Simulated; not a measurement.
# Bi4H4, r2SCAN: a self-consistent calculation at fixed positions

Program: an electronic-structure code (development build), plane waves with its own PAW datasets. The cell is a known structure type with other elements put in, at an estimated volume. It was generated, and needn't be a real material.

## Input

Lengths are in Å, energies in eV and positions fractional. Keys for the starting density, mixing and convergence are left out.

```yaml
crystal:
  lattice:
    - [4.973473, 0.0, 0.0]
    - [0.0, 4.055072, 0.0]
    - [0.0, 0.0, 7.539829]
  atoms:
    - { symbol: Bi, position: [0.25, 0.5, 0.18132] }
    - { symbol: Bi, position: [0.75, 0.5, 0.81868] }
    - { symbol: H, position: [0.25, 0.0, 0.41838] }
    - { symbol: H, position: [0.75, 0.0, 0.58162] }
    - { symbol: Bi, position: [0.25, 0.0, 0.75927] }
    - { symbol: Bi, position: [0.75, 0.0, 0.24073] }
    - { symbol: H, position: [0.0, 0.5, 0.5] }
    - { symbol: H, position: [0.5, 0.5, 0.5] }
kpoints:
  mp_grid: { grid: [4, 5, 3], shift: [0.0, 0.5, 0.5] }
magnetization:
  spin_polarized: false
scf:
  occupations: { method: methfessel_paxton, width: 0.0349 }
  lower_state_search: "off"
hamiltonian:
  pseudopotentials: { kind: paw }
  xc: r2scan
basis:
  ecutwfc: 500
```

## Result

- Free energy: -49700.7106 eV per cell, -6212.5888 eV per atom (its zero depends on the PAW datasets)
- Energy extrapolated to zero smearing: -49700.7106 eV per cell
- Valence electrons: 64
- k-points at the start of the run: 18
- Spin: not polarised

Electrons near each atom are the smooth valence density's integral over a sphere (radii in Å: Bi 1.40, H 0.66). The spheres may overlap, only waves up to 11 Å⁻¹ are summed, and the values aren't ionic charges.

| Atom | Electrons |
|---|---|
| Bi 1 | 12.72 |
| Bi 2 | 12.72 |
| H 3 | 0.51 |
| H 4 | 0.51 |
| Bi 5 | 12.68 |
| Bi 6 | 12.68 |
| H 7 | 0.48 |
| H 8 | 0.48 |

Long-wave Fourier components of the smooth valence density, as its integral over the cell times exp(-iG·r), in electrons:

| h k l | d, Å | Re | Im |
|---|---|---|---|
| 0 0 1 | 7.540 | 9.03 | 0.00 |
| 1 0 1 | 4.152 | 1.05 | 0.00 |
| 1 0 -1 | 4.152 | -1.05 | 0.00 |
| 0 0 2 | 3.770 | -29.3 | 0.00 |
| 0 1 1 | 3.571 | -6.49 | 0.00 |
| 0 1 -1 | 3.571 | -6.49 | 0.00 |
| 1 0 2 | 3.004 | -8.98 | 0.00 |
| 1 0 -2 | 3.004 | 8.98 | 0.00 |
| 1 1 1 | 2.901 | 28.2 | 0.00 |
| 1 1 -1 | 2.901 | -28.2 | 0.00 |
| 1 -1 1 | 2.901 | 28.2 | 0.00 |
| 1 -1 -1 | 2.901 | -28.2 | 0.00 |
| 0 1 2 | 2.761 | -5.44 | 0.00 |
| 0 1 -2 | 2.761 | -5.44 | 0.00 |

This state isn't known to be the ground state.
